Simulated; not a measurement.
# O6Cr2, HSE06: a self-consistent calculation at fixed positions

Program: an electronic-structure code (development build), plane waves with its own PAW datasets. The cell is strained, with displaced atoms. It was generated, and needn't be a real material.

## Input

Lengths are in Å, energies in eV and positions fractional. Keys for the starting density, mixing and convergence are left out.

```yaml
crystal:
  lattice:
    - [2.39104221, 4.27478116, 0.01925557]
    - [2.35824694, -4.256427, -0.01594996]
    - [-0.0039641, -0.02362807, -5.68779926]
  atoms:
    - { symbol: O, position: [0.14809029, 0.46722264, 0.75350742] }
    - { symbol: O, position: [0.45580927, 0.13856168, 0.249705] }
    - { symbol: Cr, position: [0.89076082, 0.09759201, 0.75385913] }
    - { symbol: Cr, position: [0.0870243, 0.89643408, 0.24968809] }
    - { symbol: O, position: [0.86968512, 0.86927285, 0.0024087] }
    - { symbol: O, position: [0.85683177, 0.86869444, 0.49836722] }
    - { symbol: O, position: [0.657115, 0.20124267, 0.75343087] }
    - { symbol: O, position: [0.21774967, 0.66291721, 0.23413418] }
kpoints:
  mp_grid: { grid: [3, 3, 2], shift: [0, 0, 0] }
magnetization:
  spin_polarized: false
scf:
  occupations: { method: fermi_dirac }
hamiltonian:
  pseudopotentials: { kind: paw }
  xc: hse06
basis:
  ecutwfc: 420
```

## Result

The hybrid ran on the mesh above. Its free energy and density were then corrected to a 4×4×3 mesh, by adding the change that a PBE run showed between the two meshes.

- Free energy: -10148.0648 eV per cell, -1268.5081 eV per atom (its zero depends on the PAW datasets)
- Valence electrons: 64
- k-points at the start of the run: 10
- Spin: not polarised

Electrons near each atom are the smooth valence density's integral over a sphere (radii in Å: O 0.95, Cr 1.40). The spheres may overlap, only waves up to 11 Å⁻¹ are summed, and the values aren't ionic charges.

| Atom | Electrons |
|---|---|
| O 1 | 5.72 |
| O 2 | 5.73 |
| Cr 3 | 17.05 |
| Cr 4 | 16.73 |
| O 5 | 5.80 |
| O 6 | 5.75 |
| O 7 | 5.87 |
| O 8 | 5.70 |

Long-wave Fourier components of the smooth valence density, as its integral over the cell times exp(-iG·r), in electrons:

| h k l | d, Å | Re | Im |
|---|---|---|---|
| 0 0 1 | 5.688 | 1.11 | -0.16 |
| 1 -1 0 | 4.265 | 3.14 | 1.07 |
| 1 0 0 | 4.163 | 20.6 | 2.77 |
| 0 1 0 | 4.136 | 21.4 | 2.46 |
| 1 -1 -1 | 3.426 | 23.8 | 1.27 |
| 1 -1 1 | 3.399 | -24.8 | -1.17 |
| 1 0 -1 | 3.368 | 17.8 | -3.57 |
| 1 0 1 | 3.351 | -16.6 | 2.41 |
| 0 1 1 | 3.350 | 17.3 | -3.55 |
| 0 1 -1 | 3.341 | -17.5 | 3.83 |
| 0 0 2 | 2.844 | -25.9 | -0.15 |
| 2 -1 0 | 2.448 | 5.65 | 13.6 |
| 1 -2 0 | 2.432 | 5.61 | -13.8 |
| 1 -1 -2 | 2.375 | 12.9 | -0.71 |

This state isn't known to be the ground state.
